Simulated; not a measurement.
# O3VCd, a composed functional: a self-consistent calculation at fixed positions

Program: an electronic-structure code (development build), plane waves with its own PAW datasets. The cell is a known structure type with other elements put in, at an estimated volume. It was generated, and needn't be a real material.

## Input

Lengths are in Å, energies in eV and positions fractional. Keys for the starting density, mixing and convergence are left out.

```yaml
crystal:
  lattice:
    - [3.71656232, 0.0, 0.0]
    - [0.0, 3.71656232, 0.0]
    - [0.0, 0.0, 3.71656232]
  atoms:
    - { symbol: O, position: [0.5, 0.0, 0.0] }
    - { symbol: O, position: [0.0, 0.5, 0.0] }
    - { symbol: O, position: [0.0, 0.0, 0.5] }
    - { symbol: V, position: [0.0, 0.0, 0.0], spin: 2.0 }
    - { symbol: Cd, position: [0.5, 0.5, 0.5] }
kpoints:
  mp_grid: { grid: [3, 3, 3], shift: [0, 0, 0] }
magnetization:
  spin_polarized: true
scf:
  occupations: { method: fermi_dirac }
hamiltonian:
  pseudopotentials: { kind: paw }
  xc:
    exchange: hjs_pbesol
    correlation: pbesol
    exx: { coeff: 0.191, omega: 0.257 }
basis:
  ecutwfc: 420
```

## Result

The hybrid ran on the mesh above. Its free energy and density were then corrected to a 5×5×5 mesh, by adding the change that a PBEsol run showed between the two meshes.

- Free energy: -12779.3002 eV per cell, -2555.8600 eV per atom (its zero depends on the PAW datasets)
- Valence electrons: 51
- Spin: collinear
- Total spin moment of the cell: about -0.3 μB

Electrons near each atom are the smooth valence density's integral over a sphere (radii in Å: O 0.95, V 1.40, Cd 1.40). The spheres may overlap, only waves up to 11 Å⁻¹ are summed, and the values aren't ionic charges. The spin moments are the program's own, from other spheres that don't overlap.

| Atom | Electrons | Spin moment, μB |
|---|---|---|
| O 1 | 5.78 | 0.00 |
| O 2 | 5.78 | 0.00 |
| O 3 | 5.78 | 0.00 |
| V 4 | 14.18 | -0.19 |
| Cd 5 | 18.42 | -0.01 |

Long-wave Fourier components of the smooth valence density, as the integral over the cell of the density times exp(-iG·r), in electrons:

| h k l | d, Å | Re | Im |
|---|---|---|---|
| 0 0 1 | 3.717 | -0.77 | 0.00 |
| 0 1 0 | 3.717 | -0.77 | 0.00 |
| 1 0 0 | 3.717 | -0.77 | 0.00 |
| 0 1 1 | 2.628 | 15.5 | 0.00 |
| 0 1 -1 | 2.628 | 15.4 | 0.00 |
| 1 0 1 | 2.628 | 15.5 | 0.00 |
| 1 0 -1 | 2.628 | 15.4 | 0.00 |
| 1 1 0 | 2.628 | 15.4 | 0.00 |
| 1 -1 0 | 2.628 | 15.5 | 0.00 |
| 1 1 1 | 2.146 | -14.0 | 0.00 |
| 1 1 -1 | 2.146 | -14.0 | 0.00 |
| 1 -1 1 | 2.146 | -14.0 | 0.00 |
| 1 -1 -1 | 2.146 | -14.0 | 0.00 |
| 0 0 2 | 1.858 | 21.7 | 0.00 |

This state isn't known to be the ground state. The atoms' spin moments are those before the correction to the finer mesh. A hybrid can settle in a wrong state on a partly filled d or f shell, so these values are doubtful.
